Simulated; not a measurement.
# Bi4Y2I2O8, PBE: a self-consistent calculation at fixed positions

Program: an electronic-structure code (development build), plane waves with its own PAW datasets. The cell is a slab in vacuum. It was generated, and needn't be a real material.

## Input

Lengths are in Å, energies in eV and positions fractional. Keys for the starting density, mixing and convergence are left out.

```yaml
crystal:
  lattice:
    - [4.057498, 0.0, 0.0]
    - [-0.137589, 9.695789, 0.0]
    - [0.0, 0.0, 20.4918334]
  atoms:
    - { symbol: Bi, position: [0.476996, 0.726618, 0.35829644] }
    - { symbol: Bi, position: [0.477013, 0.767771, 0.54382748] }
    - { symbol: Bi, position: [0.517287, 0.271498, 0.35116013] }
    - { symbol: Bi, position: [0.507314, 0.295976, 0.53783755] }
    - { symbol: "Y", position: [0.009555, 0.003673, 0.45742813] }
    - { symbol: "Y", position: [0.015054, 0.054279, 0.64307441] }
    - { symbol: I, position: [0.053, 0.524505, 0.4535951] }
    - { symbol: I, position: [0.923171, 0.512083, 0.6463837] }
    - { symbol: O, position: [0.047288, 0.842638, 0.3582156] }
    - { symbol: O, position: [0.054121, 0.885321, 0.56163986] }
    - { symbol: O, position: [0.510163, 0.888633, 0.44713217] }
    - { symbol: O, position: [0.458403, 0.903542, 0.63841491] }
    - { symbol: O, position: [0.014443, 0.136614, 0.37238845] }
    - { symbol: O, position: [0.979042, 0.174621, 0.55560436] }
    - { symbol: O, position: [0.548022, 0.164882, 0.44213814] }
    - { symbol: O, position: [0.481634, 0.173462, 0.64883987] }
kpoints:
  mp_grid: { grid: [5, 2, 1], shift: [0.0, 0.0, 0.0] }
magnetization:
  spin_polarized: false
scf:
  occupations: { method: fermi_dirac }
hamiltonian:
  pseudopotentials: { kind: paw }
  xc: pbe
basis:
  ecutwfc: 420
efield:
  axis: 3
  dipole_correction: true
```

## Result

- Free energy: -76850.6574 eV per cell, -4803.1661 eV per atom (its zero depends on the PAW datasets)
- Energy extrapolated to zero smearing: -76850.5179 eV per cell
- Valence electrons: 164
- k-points at the start of the run: 6
- Spin: not polarised

Electrons near each atom are the smooth valence density's integral over a sphere (radii in Å: Bi 1.40, Y 1.40, I 1.40, O 0.95). The spheres may overlap, only waves up to 11 Å⁻¹ are summed, and the values aren't ionic charges.

| Atom | Electrons |
|---|---|
| Bi 1 | 12.66 |
| Bi 2 | 12.70 |
| Bi 3 | 12.64 |
| Bi 4 | 12.55 |
| Y 5 | 8.88 |
| Y 6 | 8.93 |
| I 7 | 15.08 |
| I 8 | 15.01 |
| O 9 | 5.56 |
| O 10 | 5.65 |
| O 11 | 5.64 |
| O 12 | 5.50 |
| O 13 | 5.53 |
| O 14 | 5.64 |
| O 15 | 5.62 |
| O 16 | 5.53 |

Long-wave Fourier components of the smooth valence density, as the integral over the cell of the density times exp(-iG·r), in electrons:

| h k l | d, Å | Re | Im |
|---|---|---|---|
| 0 0 1 | 20.492 | -128 | -0.95 |
| 0 0 2 | 10.246 | 46.4 | 1.69 |
| 0 1 0 | 9.696 | 10.5 | -3.43 |
| 0 1 1 | 8.764 | -5.78 | 1.25 |
| 0 1 -1 | 8.764 | -12.2 | 2.38 |
| 0 1 2 | 7.042 | 0.82 | 0.96 |
| 0 1 -2 | 7.042 | 8.60 | 1.56 |
| 0 0 3 | 6.831 | 20.6 | -2.12 |
| 0 1 3 | 5.584 | 2.62 | 0.02 |
| 0 1 -3 | 5.584 | -0.47 | -4.99 |
| 0 0 4 | 5.123 | -35.7 | 1.93 |
| 0 2 0 | 4.848 | -9.92 | -1.28 |
| 0 2 1 | 4.718 | 8.30 | 21.1 |
| 0 2 -1 | 4.718 | 6.17 | -22.9 |

This state isn't known to be the ground state.
